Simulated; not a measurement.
# Ge2Mn2Yb, LDA: a self-consistent calculation at fixed positions

Program: an electronic-structure code (development build), plane waves with its own PAW datasets. The cell matches entry 1521173 of the Crystallography Open Database, at 1.033 times its volume per atom.

## Input

Lengths are in Å, energies in eV and positions fractional. Keys for the starting density, mixing and convergence are left out.

```yaml
crystal:
  lattice:
    - [-2.04339047, 2.04339047, 5.52936447]
    - [2.04339047, -2.04339047, 5.52936447]
    - [2.04339047, 2.04339047, -5.52936447]
  atoms:
    - { symbol: Ge, position: [0.3863, 0.3863, 0.0] }
    - { symbol: Ge, position: [0.6137, 0.6137, 0.0] }
    - { symbol: Mn, position: [0.75, 0.25, 0.5], spin: 4.5, spin_axis: [0.24027, 0.72081, -0.65016] }
    - { symbol: Mn, position: [0.25, 0.75, 0.5], spin: 4.5, spin_axis: [-0.34435, -0.11478, 0.9318] }
    - { symbol: Yb, position: [0.0, 0.0, 0.0], spin: 1, spin_axis: [0.24027, 0.72081, -0.65016] }
kpoints:
  mp_grid: { grid: [5, 5, 6], shift: [0.0, 0.0, 0.0] }
magnetization:
  noncollinear: true
  spin_orbit: false
scf:
  occupations: { method: fermi_dirac, width: 0.033 }
hamiltonian:
  pseudopotentials: { kind: paw }
  xc: lda
basis:
  ecutwfc: 420
```

## Result

- Free energy: -29675.8545 eV per cell, -5935.1709 eV per atom (its zero depends on the PAW datasets)
- Energy extrapolated to zero smearing: -29675.8466 eV per cell
- Valence electrons: 82
- k-points at the start of the run: 48
- Spin: spinor wavefunctions
- Total spin moment of the cell: about (-0.4, 2.6, 1.2) μB

Electrons near each atom are the smooth valence density's integral over a sphere (radii in Å: Ge 1.40, Mn 1.40, Yb 1.40). The spheres may overlap, only waves up to 11 Å⁻¹ are summed, and the values aren't ionic charges. The spin moments are the program's own, under a smooth weight round each atom that overlaps its neighbours', so an atom can show some of a neighbour's spin and they needn't add up to the total.

| Atom | Electrons | Spin moment (x, y, z), μB |
|---|---|---|
| Ge 1 | 13.17 | 0.00, -0.02, -0.01 |
| Ge 2 | 13.17 | 0.00, -0.02, -0.01 |
| Mn 3 | 14.40 | 0.52, 2.27, -1.40 |
| Mn 4 | 14.40 | -0.94, 0.17, 2.55 |
| Yb 5 | 22.11 | 0.00, 0.00, 0.00 |

Long-wave Fourier components of the smooth valence density, as its integral over the cell times exp(-iG·r), in electrons:

| h k l | d, Å | Re | Im |
|---|---|---|---|
| 1 1 -1 | 5.529 | -2.14 | 0.00 |
| 0 1 0 | 3.833 | 2.05 | 0.00 |
| 0 1 -1 | 3.833 | 2.05 | 0.00 |
| 1 0 0 | 3.833 | 2.05 | 0.00 |
| 1 0 -1 | 3.833 | 2.05 | 0.00 |
| 0 0 1 | 2.890 | 14.7 | 0.00 |
| 1 -1 0 | 2.890 | 14.7 | 0.00 |
| 2 2 -2 | 2.765 | 17.4 | 0.00 |
| 1 2 -2 | 2.737 | 25.5 | 0.00 |
| 1 2 -1 | 2.737 | 25.5 | 0.00 |
| 2 1 -2 | 2.737 | 25.5 | 0.00 |
| 2 1 -1 | 2.737 | 25.5 | 0.00 |
| 0 2 -1 | 2.561 | 35.9 | 0.00 |
| 1 1 0 | 2.561 | 35.9 | 0.00 |

This state isn't known to be the ground state.
